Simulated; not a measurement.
# Sc4Pt6Si4, PBE: a self-consistent calculation at fixed positions

Program: an electronic-structure code (development build), plane waves with its own PAW datasets. The cell is strained, with displaced atoms. It was generated, and needn't be a real material.

## Input

Lengths are in Å, energies in eV and positions fractional. Keys for the starting density, mixing and convergence are left out.

```yaml
crystal:
  lattice:
    - [6.210833, 0.048327, -0.009826]
    - [0.066075, 8.444031, -0.023434]
    - [-0.006241, -0.010886, 3.973985]
  atoms:
    - { symbol: Sc, position: [0.364751, 0.170576, 0.99535] }
    - { symbol: Sc, position: [0.594637, 0.823724, 0.041283] }
    - { symbol: Sc, position: [0.872018, 0.322636, 0.005854] }
    - { symbol: Sc, position: [0.110148, 0.665561, 0.008755] }
    - { symbol: Pt, position: [0.211545, 0.418014, 0.516801] }
    - { symbol: Pt, position: [0.788583, 0.581166, 0.49943] }
    - { symbol: Pt, position: [0.682434, 0.065823, 0.479218] }
    - { symbol: Pt, position: [0.31833, 0.927171, 0.496012] }
    - { symbol: Pt, position: [0.988927, 0.003659, 0.991282] }
    - { symbol: Pt, position: [0.52492, 0.495528, 0.062462] }
    - { symbol: Si, position: [0.086283, 0.136963, 0.506657] }
    - { symbol: Si, position: [0.911592, 0.862054, 0.549151] }
    - { symbol: Si, position: [0.532251, 0.369115, 0.471027] }
    - { symbol: Si, position: [0.409534, 0.657364, 0.495019] }
kpoints:
  mp_grid: { grid: [3, 2, 5], shift: [0.5, 0.0, 0.5] }
magnetization:
  spin_polarized: false
scf:
  occupations: { method: fermi_dirac }
  lower_state_search: "off"
hamiltonian:
  pseudopotentials: { kind: paw }
  xc: pbe
basis:
  ecutwfc: 420
```

## Result

- Free energy: -86234.4252 eV per cell, -6159.6018 eV per atom (its zero depends on the PAW datasets)
- Energy extrapolated to zero smearing: -86234.3724 eV per cell
- Valence electrons: 168
- k-points at the start of the run: 16
- Spin: not polarised

Electrons near each atom are the smooth valence density's integral over a sphere (radii in Å: Sc 1.40, Pt 1.40, Si 1.40). The spheres may overlap, only waves up to 11 Å⁻¹ are summed, and the values aren't ionic charges.

| Atom | Electrons |
|---|---|
| Sc 1 | 9.82 |
| Sc 2 | 9.87 |
| Sc 3 | 9.71 |
| Sc 4 | 9.69 |
| Pt 5 | 17.53 |
| Pt 6 | 17.36 |
| Pt 7 | 17.37 |
| Pt 8 | 17.48 |
| Pt 9 | 17.60 |
| Pt 10 | 17.87 |
| Si 11 | 4.37 |
| Si 12 | 4.45 |
| Si 13 | 5.69 |
| Si 14 | 4.38 |

Long-wave Fourier components of the smooth valence density, as its integral over the cell times exp(-iG·r), in electrons:

| h k l | d, Å | Re | Im |
|---|---|---|---|
| 0 1 0 | 8.443 | 1.21 | -0.09 |
| 1 0 0 | 6.210 | -6.00 | 1.65 |
| 1 1 0 | 5.040 | 2.84 | -2.75 |
| 1 -1 0 | 4.966 | 8.50 | -0.32 |
| 0 2 0 | 4.222 | 39.9 | 0.17 |
| 0 0 1 | 3.974 | -4.47 | -7.38 |
| 0 1 -1 | 3.603 | -1.70 | -4.48 |
| 0 1 1 | 3.588 | 1.31 | 1.21 |
| 1 2 0 | 3.517 | 16.3 | -0.10 |
| 1 -2 0 | 3.466 | -21.6 | 7.15 |
| 1 0 -1 | 3.352 | 1.36 | -5.74 |
| 1 0 1 | 3.343 | 9.37 | 10.1 |
| 1 1 -1 | 3.130 | 27.0 | 1.29 |
| 1 1 1 | 3.112 | 24.4 | -5.67 |

This state isn't known to be the ground state.
